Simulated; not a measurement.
# Se2Co2, r2SCANh: a self-consistent calculation at fixed positions

Program: an electronic-structure code (development build), plane waves with its own PAW datasets. The cell is a known structure type with other elements put in, at an estimated volume. It was generated, and needn't be a real material.

## Input

Lengths are in Å, energies in eV and positions fractional. Keys for the starting density, mixing and convergence are left out.

```yaml
crystal:
  lattice:
    - [1.772065, 3.069304, 0.0]
    - [-1.772065, 3.069304, 0.0]
    - [0.0, 0.0, 5.79843]
  atoms:
    - { symbol: Se, position: [0.0, 0.0, 0.0], spin: 0.0 }
    - { symbol: Se, position: [0.0, 0.0, 0.5], spin: 0.0 }
    - { symbol: Co, position: [0.3333, 0.3334, 0.25], spin: 3.0 }
    - { symbol: Co, position: [0.6666, 0.6667, 0.75], spin: -3.0 }
kpoints:
  mp_grid: { grid: [4, 4, 2], shift: [0, 0, 0] }
magnetization:
  spin_polarized: true
scf:
  occupations: { method: fermi_dirac }
hamiltonian:
  pseudopotentials: { kind: paw }
  xc: r2scanh
basis:
  ecutwfc: 500
```

## Result

The hybrid ran on the mesh above. Its free energy and density were then corrected to a 6×6×3 mesh, by adding the change that an r2SCAN run showed between the two meshes.

- Free energy: -21216.2258 eV per cell, -5304.0565 eV per atom (its zero depends on the PAW datasets)
- Valence electrons: 66
- k-points at the start of the run: 20
- Spin: collinear
- Total spin moment of the cell: about 0.0 μB

Electrons near each atom are the smooth valence density's integral over a sphere (radii in Å: Se 1.40, Co 1.39). The spheres may overlap, only waves up to 11 Å⁻¹ are summed, and the values aren't ionic charges. The spin moments are the program's own, from other spheres that don't overlap.

| Atom | Electrons | Spin moment, μB |
|---|---|---|
| Se 1 | 15.34 | 0.00 |
| Se 2 | 15.34 | 0.00 |
| Co 3 | 16.40 | 2.19 |
| Co 4 | 16.41 | -2.19 |

Long-wave Fourier components of the smooth valence density, as its integral over the cell times exp(-iG·r), in electrons:

| h k l | d, Å | Re | Im |
|---|---|---|---|
| 0 1 0 | 3.069 | 9.50 | 0.02 |
| 1 0 0 | 3.069 | 9.50 | -0.01 |
| 1 1 0 | 3.069 | 9.51 | 0.01 |
| 0 0 2 | 2.899 | -3.12 | 0.00 |
| 0 1 1 | 2.713 | -20.6 | 0.07 |
| 0 1 -1 | 2.713 | 20.6 | -0.07 |
| 1 0 1 | 2.713 | -20.6 | -0.02 |
| 1 0 -1 | 2.713 | 20.6 | 0.02 |
| 1 1 1 | 2.713 | 20.6 | -0.05 |
| 1 1 -1 | 2.713 | -20.6 | 0.05 |
| 0 1 2 | 2.108 | 26.4 | -0.03 |
| 0 1 -2 | 2.108 | 26.4 | -0.03 |
| 1 0 2 | 2.108 | 26.4 | 0.01 |
| 1 0 -2 | 2.108 | 26.4 | 0.01 |

This state isn't known to be the ground state.
